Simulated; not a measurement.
# PbB2Tl, HSE06: a self-consistent calculation at fixed positions

Program: an electronic-structure code (development build), plane waves with its own PAW datasets. The cell is a known structure type with other elements put in, at an estimated volume. It was generated, and needn't be a real material.

## Input

Lengths are in Å, energies in eV and positions fractional. Keys for the starting density, mixing and convergence are left out.

```yaml
crystal:
  lattice:
    - [1.058936, -3.656808, 0.0]
    - [1.058936, -1.675081, -3.250592]
    - [6.843432, 0.0, 0.0]
  atoms:
    - { symbol: Pb, position: [0.5, 0.5, 0.5] }
    - { symbol: B, position: [0.75, 0.75, 0.75] }
    - { symbol: B, position: [0.25, 0.25, 0.25] }
    - { symbol: Tl, position: [0.0, 0.0, 0.0] }
kpoints:
  mp_grid: { grid: [3, 3, 2], shift: [0, 0, 0] }
magnetization:
  spin_polarized: false
scf:
  occupations: { method: methfessel_paxton, width: 0.2042 }
hamiltonian:
  pseudopotentials: { kind: paw }
  xc: hse06
basis:
  ecutwfc: 420
```

## Result

The hybrid ran on the mesh above. Its free energy and density were then corrected to a 6×6×3 mesh, by adding the change that a PBE run showed between the two meshes.

- Free energy: -23663.3383 eV per cell, -5915.8346 eV per atom (its zero depends on the PAW datasets)
- Valence electrons: 33
- k-points at the start of the run: 8
- Spin: not polarised

Electrons near each atom are the smooth valence density's integral over a sphere (radii in Å: Pb 1.40, B 1.15, Tl 1.40). The spheres may overlap, only waves up to 11 Å⁻¹ are summed, and the values aren't ionic charges.

| Atom | Electrons |
|---|---|
| Pb 1 | 11.95 |
| B 2 | 2.21 |
| B 3 | 2.21 |
| Tl 4 | 11.23 |

Long-wave Fourier components of the smooth valence density, as its integral over the cell times exp(-iG·r), in electrons:

| h k l | d, Å | Re | Im |
|---|---|---|---|
| 0 0 1 | 6.481 | -0.83 | 0.00 |
| 0 1 0 | 3.251 | -0.59 | 0.00 |
| 1 0 0 | 3.251 | -0.59 | 0.00 |
| 1 1 1 | 3.251 | -0.58 | 0.00 |
| 0 0 2 | 3.240 | 12.6 | 0.00 |
| 0 1 1 | 3.122 | 12.3 | 0.00 |
| 1 0 1 | 3.122 | 12.3 | 0.00 |
| 1 1 0 | 3.122 | 12.3 | 0.00 |
| 0 1 -1 | 2.728 | 14.9 | 0.00 |
| 1 0 -1 | 2.728 | 14.9 | 0.00 |
| 1 1 2 | 2.728 | 14.9 | 0.00 |
| 1 1 -1 | 2.515 | -0.51 | 0.00 |
| 0 1 2 | 2.515 | -0.50 | 0.00 |
| 1 0 2 | 2.515 | -0.50 | 0.00 |

This state isn't known to be the ground state.
